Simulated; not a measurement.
# Mo9Ru, r2SCAN: a self-consistent calculation at fixed positions

Program: an electronic-structure code (development build), plane waves with its own PAW datasets. The cell is a stack of two films. It was generated, and needn't be a real material.

## Input

Lengths are in Å, energies in eV and positions fractional. Keys for the starting density, mixing and convergence are left out.

```yaml
crystal:
  lattice:
    - [2.983395, 0.00425, -0.001702]
    - [0.733215, -2.797984, 0.025385]
    - [-0.012333, -0.200231, 21.736742]
  atoms:
    - { symbol: Mo, position: [0.380221, 0.628255, 0.056484], spin: 2.0 }
    - { symbol: Mo, position: [0.655865, 0.034744, 0.155246], spin: 2.0 }
    - { symbol: Mo, position: [0.015072, 0.271922, 0.252424], spin: 2.0 }
    - { symbol: Mo, position: [0.424738, 0.612399, 0.34702], spin: 2.0 }
    - { symbol: Mo, position: [0.655299, 0.941139, 0.457894], spin: 2.0 }
    - { symbol: Mo, position: [0.018117, 0.274388, 0.559687], spin: 2.0 }
    - { symbol: Mo, position: [0.363998, 0.60548, 0.651529], spin: 2.0 }
    - { symbol: Mo, position: [0.666708, 0.933664, 0.755572], spin: 2.0 }
    - { symbol: Mo, position: [0.941691, 0.564924, 0.941404], spin: 2.0 }
    - { symbol: Ru, position: [0.430885, 0.05802, 0.857562], spin: 2.0 }
kpoints:
  mp_grid: { grid: [6, 6, 1], shift: [0.0, 0.0, 0.5] }
magnetization:
  spin_polarized: true
scf:
  occupations: { method: fermi_dirac }
hamiltonian:
  pseudopotentials: { kind: paw }
  xc: r2scan
basis:
  ecutwfc: 500
```

## Result

- Free energy: -50591.4849 eV per cell, -5059.1485 eV per atom (its zero depends on the PAW datasets)
- Energy extrapolated to zero smearing: -50591.2877 eV per cell
- Valence electrons: 142
- k-points at the start of the run: 20
- Spin: collinear, with every site's spin moment under 0.01 μB

Electrons near each atom are the smooth valence density's integral over a sphere (radii in Å: Mo 1.40, Ru 1.40). The spheres may overlap, only waves up to 11 Å⁻¹ are summed, and the values aren't ionic charges.

| Atom | Electrons |
|---|---|
| Mo 1 | 12.50 |
| Mo 2 | 12.68 |
| Mo 3 | 12.71 |
| Mo 4 | 12.55 |
| Mo 5 | 12.46 |
| Mo 6 | 12.67 |
| Mo 7 | 12.67 |
| Mo 8 | 12.64 |
| Mo 9 | 12.58 |
| Ru 10 | 15.33 |

Long-wave Fourier components of the smooth valence density, as its integral over the cell times exp(-iG·r), in electrons:

| h k l | d, Å | Re | Im |
|---|---|---|---|
| 0 0 1 | 21.734 | 1.65 | 2.45 |
| 0 0 2 | 10.867 | -2.60 | 1.79 |
| 0 0 3 | 7.245 | -4.41 | 6.75 |
| 0 0 4 | 5.434 | -6.29 | -1.85 |
| 0 0 5 | 4.347 | -5.97 | -2.39 |
| 0 0 6 | 3.622 | -3.42 | -0.30 |
| 0 0 7 | 3.105 | -2.71 | -8.90 |
| 1 0 0 | 2.887 | -15.7 | 1.84 |
| 1 0 -1 | 2.864 | -4.82 | 3.73 |
| 1 0 1 | 2.860 | -0.70 | -5.62 |
| 0 1 0 | 2.799 | 3.96 | 3.50 |
| 1 0 -2 | 2.794 | 7.81 | 3.58 |
| 1 0 2 | 2.786 | 4.47 | -6.10 |
| 0 1 1 | 2.782 | -4.74 | 8.99 |

This state isn't known to be the ground state.
